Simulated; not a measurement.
# O8I4Bi3Ba4, RPBE: a self-consistent calculation at fixed positions

Program: an electronic-structure code (development build), plane waves with its own PAW datasets. The cell is a crystal's, with a point defect. It was generated, and needn't be a real material.

## Input

Lengths are in Å, energies in eV and positions fractional. Keys for the starting density, mixing and convergence are left out.

```yaml
crystal:
  lattice:
    - [6.002912, -0.000836, 0.001656]
    - [3.002424, -6.952947, 0.002835]
    - [-0.003186, 0.003334, -11.552801]
  atoms:
    - { symbol: O, position: [0.245131, 0.998804, 0.00504] }
    - { symbol: O, position: [0.249705, 0.994222, 0.50062] }
    - { symbol: O, position: [0.747993, 0.001703, 0.246747] }
    - { symbol: O, position: [0.739855, 0.006636, 0.74985] }
    - { symbol: O, position: [0.757062, 0.001069, 0.997668] }
    - { symbol: O, position: [0.745787, 0.001781, 0.502682] }
    - { symbol: O, position: [0.248322, 0.001764, 0.254992] }
    - { symbol: O, position: [0.257645, 0.99826, 0.748562] }
    - { symbol: I, position: [0.744143, 0.506957, 0.377016] }
    - { symbol: I, position: [0.755831, 0.506836, 0.874984] }
    - { symbol: I, position: [0.249487, 0.503287, 0.128084] }
    - { symbol: I, position: [0.254014, 0.488691, 0.624705] }
    - { symbol: Bi, position: [0.058917, 0.863106, 0.871242] }
    - { symbol: Bi, position: [0.93781, 0.134704, 0.126261] }
    - { symbol: Bi, position: [0.940427, 0.141931, 0.624901] }
    - { symbol: Ba, position: [0.391502, 0.209435, 0.375259] }
    - { symbol: Ba, position: [0.398002, 0.19605, 0.876196] }
    - { symbol: Ba, position: [0.606398, 0.797411, 0.12926] }
    - { symbol: Ba, position: [0.599961, 0.793313, 0.620908] }
kpoints:
  mp_grid: { grid: [3, 3, 2], shift: [0.0, 0.0, 0.0] }
magnetization:
  spin_polarized: false
scf:
  occupations: { method: gaussian, width: 0.0168 }
  lower_state_search: "off"
hamiltonian:
  pseudopotentials: { kind: paw }
  xc: rpbe
total_charge: 1
basis:
  ecutwfc: 420
```

## Result

- Free energy: -95728.6464 eV per cell, -5038.3498 eV per atom (its zero depends on the PAW datasets)
- Energy extrapolated to zero smearing: -95728.6443 eV per cell
- Valence electrons: 200
- k-points at the start of the run: 10
- Spin: not polarised

Electrons near each atom are the smooth valence density's integral over a sphere (radii in Å: O 0.95, I 1.40, Bi 1.40, Ba 1.40). The spheres may overlap, only waves up to 11 Å⁻¹ are summed, and the values aren't ionic charges.

| Atom | Electrons |
|---|---|
| O 1 | 5.62 |
| O 2 | 5.47 |
| O 3 | 5.47 |
| O 4 | 5.61 |
| O 5 | 5.63 |
| O 6 | 5.44 |
| O 7 | 5.46 |
| O 8 | 5.62 |
| I 9 | 15.07 |
| I 10 | 15.10 |
| I 11 | 15.09 |
| I 12 | 15.09 |
| Bi 13 | 12.65 |
| Bi 14 | 12.65 |
| Bi 15 | 12.61 |
| Ba 16 | 7.43 |
| Ba 17 | 7.47 |
| Ba 18 | 7.45 |
| Ba 19 | 7.46 |

Long-wave Fourier components of the smooth valence density, as its integral over the cell times exp(-iG·r), in electrons:

| h k l | d, Å | Re | Im |
|---|---|---|---|
| 0 0 1 | 11.553 | 8.78 | 9.64 |
| 0 1 0 | 6.952 | 19.4 | -9.34 |
| 0 1 -1 | 5.958 | 11.7 | 1.53 |
| 0 1 1 | 5.955 | 1.03 | 12.9 |
| 0 0 2 | 5.776 | -0.78 | -12.3 |
| 1 1 0 | 5.512 | 7.52 | -5.65 |
| 1 0 0 | 5.511 | 10.3 | 4.31 |
| 1 1 -1 | 4.976 | 10.3 | -0.83 |
| 1 0 -1 | 4.974 | 6.22 | -9.52 |
| 1 0 1 | 4.973 | 11.4 | 5.15 |
| 1 1 1 | 4.973 | 3.96 | 10.1 |
| 0 1 -2 | 4.444 | 3.46 | 7.03 |
| 0 1 2 | 4.442 | -4.04 | -6.91 |
| 1 1 -2 | 3.989 | -23.2 | 8.70 |

This state isn't known to be the ground state.
